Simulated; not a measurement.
# Ir4Ce2, r2SCAN: a self-consistent calculation at fixed positions

Program: an electronic-structure code (development build), plane waves with its own PAW datasets. The cell is a known structure type with other elements put in, then strained and with its atoms displaced. It was generated, and needn't be a real material.

## Input

Lengths are in Å, energies in eV and positions fractional. Keys for the starting density, mixing and convergence are left out.

```yaml
crystal:
  lattice:
    - [0.087584, 3.94991, 3.954378]
    - [3.97252, -0.015669, 4.057631]
    - [3.896323, 3.976967, 0.060528]
  atoms:
    - { symbol: Ir, position: [0.632115, 0.617958, 0.628156] }
    - { symbol: Ir, position: [0.157444, 0.622271, 0.603626] }
    - { symbol: Ir, position: [0.617243, 0.623582, 0.140261] }
    - { symbol: Ir, position: [0.61561, 0.132309, 0.636743] }
    - { symbol: Ce, position: [0.998644, 0.003458, 0.003091] }
    - { symbol: Ce, position: [0.244214, 0.238663, 0.25546] }
kpoints:
  mp_grid: { grid: [4, 4, 4], shift: [0.5, 0.5, 0.0] }
magnetization:
  spin_polarized: false
scf:
  occupations: { method: methfessel_paxton, width: 0.0908 }
  lower_state_search: standard
hamiltonian:
  pseudopotentials: { kind: paw }
  xc: r2scan
basis:
  ecutwfc: 500
```

## Result

- Free energy: -60978.0279 eV per cell, -10163.0047 eV per atom (its zero depends on the PAW datasets)
- Energy extrapolated to zero smearing: -60978.0261 eV per cell
- Valence electrons: 92
- k-points at the start of the run: 32
- Spin: not polarised

Electrons near each atom are the smooth valence density's integral over a sphere (radii in Å: Ir 1.40, Ce 1.40). The spheres may overlap, only waves up to 11 Å⁻¹ are summed, and the values aren't ionic charges.

| Atom | Electrons |
|---|---|
| Ir 1 | 15.91 |
| Ir 2 | 15.99 |
| Ir 3 | 15.97 |
| Ir 4 | 15.92 |
| Ce 5 | 9.29 |
| Ce 6 | 9.31 |

Long-wave Fourier components of the smooth valence density, as the integral over the cell of the density times exp(-iG·r), in electrons:

| h k l | d, Å | Re | Im |
|---|---|---|---|
| 0 1 0 | 4.630 | -11.9 | 10.1 |
| 1 1 1 | 4.607 | -13.1 | -10.3 |
| 0 0 1 | 4.512 | -12.8 | 9.82 |
| 1 0 0 | 4.471 | -13.6 | 9.04 |
| 1 1 0 | 3.973 | 2.88 | -1.02 |
| 1 0 1 | 3.971 | 0.45 | -0.12 |
| 0 1 1 | 3.888 | 4.68 | -0.50 |
| 1 2 1 | 2.839 | 7.96 | 0.55 |
| 0 1 -1 | 2.824 | 7.82 | -1.34 |
| 2 1 1 | 2.793 | 7.99 | 3.41 |
| 1 1 2 | 2.783 | 7.59 | 1.09 |
| 1 -1 0 | 2.774 | 7.82 | 0.58 |
| 1 0 -1 | 2.723 | 7.81 | 3.05 |
| 1 2 0 | 2.426 | 12.1 | 15.2 |

This state isn't known to be the ground state. Spin polarisation was switched off, and a magnetic state may lie much lower.
